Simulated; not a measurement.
# Ag2P2Pb2, LDA with spin-orbit coupling: a self-consistent calculation at fixed positions

Program: an electronic-structure code (development build), plane waves with its own PAW datasets. The cell is a known structure type with other elements put in, at an estimated volume. It was generated, and needn't be a real material.

## Input

Lengths are in Å, energies in eV and positions fractional. Keys for the starting density, mixing and convergence are left out.

```yaml
crystal:
  lattice:
    - [4.287261, 0.0, 0.0]
    - [0.0, 4.287261, 0.0]
    - [0.0, 0.0, 7.711037]
  atoms:
    - { symbol: Ag, position: [0.0, 0.5, 0.644] }
    - { symbol: Ag, position: [0.5, 0.0, 0.356] }
    - { symbol: P, position: [0.0, 0.5, 0.182] }
    - { symbol: P, position: [0.5, 0.0, 0.818] }
    - { symbol: Pb, position: [0.0, 0.0, 0.0] }
    - { symbol: Pb, position: [0.5, 0.5, 0.0] }
kpoints:
  mp_grid: { grid: [4, 4, 3], shift: [0.5, 0.5, 0.0] }
magnetization:
  noncollinear: true
  spin_orbit: true
scf:
  occupations: { method: gaussian, width: 0.1618 }
hamiltonian:
  pseudopotentials: { kind: paw_fr }
  xc: lda
basis:
  ecutwfc: 420
```

## Result

- Free energy: -39644.4503 eV per cell, -6607.4084 eV per atom (its zero depends on the PAW datasets)
- Energy extrapolated to zero smearing: -39644.4366 eV per cell
- Valence electrons: 76
- k-points at the start of the run: 6
- Spin: spinor wavefunctions, with every site's spin moment under 0.01 μB

Electrons near each atom are the smooth valence density's integral over a sphere (radii in Å: Ag 1.40, P 1.39, Pb 1.40). The spheres may overlap, only waves up to 11 Å⁻¹ are summed, and the values aren't ionic charges.

| Atom | Electrons |
|---|---|
| Ag 1 | 17.81 |
| Ag 2 | 17.81 |
| P 3 | 4.55 |
| P 4 | 4.55 |
| Pb 5 | 12.43 |
| Pb 6 | 12.43 |

Long-wave Fourier components of the smooth valence density, as its integral over the cell times exp(-iG·r), in electrons:

| h k l | d, Å | Re | Im |
|---|---|---|---|
| 0 0 1 | 7.711 | 6.59 | 0.00 |
| 0 0 2 | 3.856 | 8.12 | 0.00 |
| 0 1 1 | 3.747 | 0.00 | -18.0 |
| 0 1 -1 | 3.747 | 0.00 | 18.0 |
| 1 0 1 | 3.747 | 0.00 | 18.0 |
| 1 0 -1 | 3.747 | 0.00 | -18.0 |
| 1 1 0 | 3.032 | -13.9 | 0.00 |
| 1 -1 0 | 3.032 | -13.9 | 0.00 |
| 0 1 2 | 2.867 | 0.00 | 26.1 |
| 0 1 -2 | 2.867 | 0.00 | -26.1 |
| 1 0 2 | 2.867 | 0.00 | -26.1 |
| 1 0 -2 | 2.867 | 0.00 | 26.1 |
| 1 1 1 | 2.821 | 27.6 | 0.00 |
| 1 1 -1 | 2.821 | 27.6 | 0.00 |

This state isn't known to be the ground state.
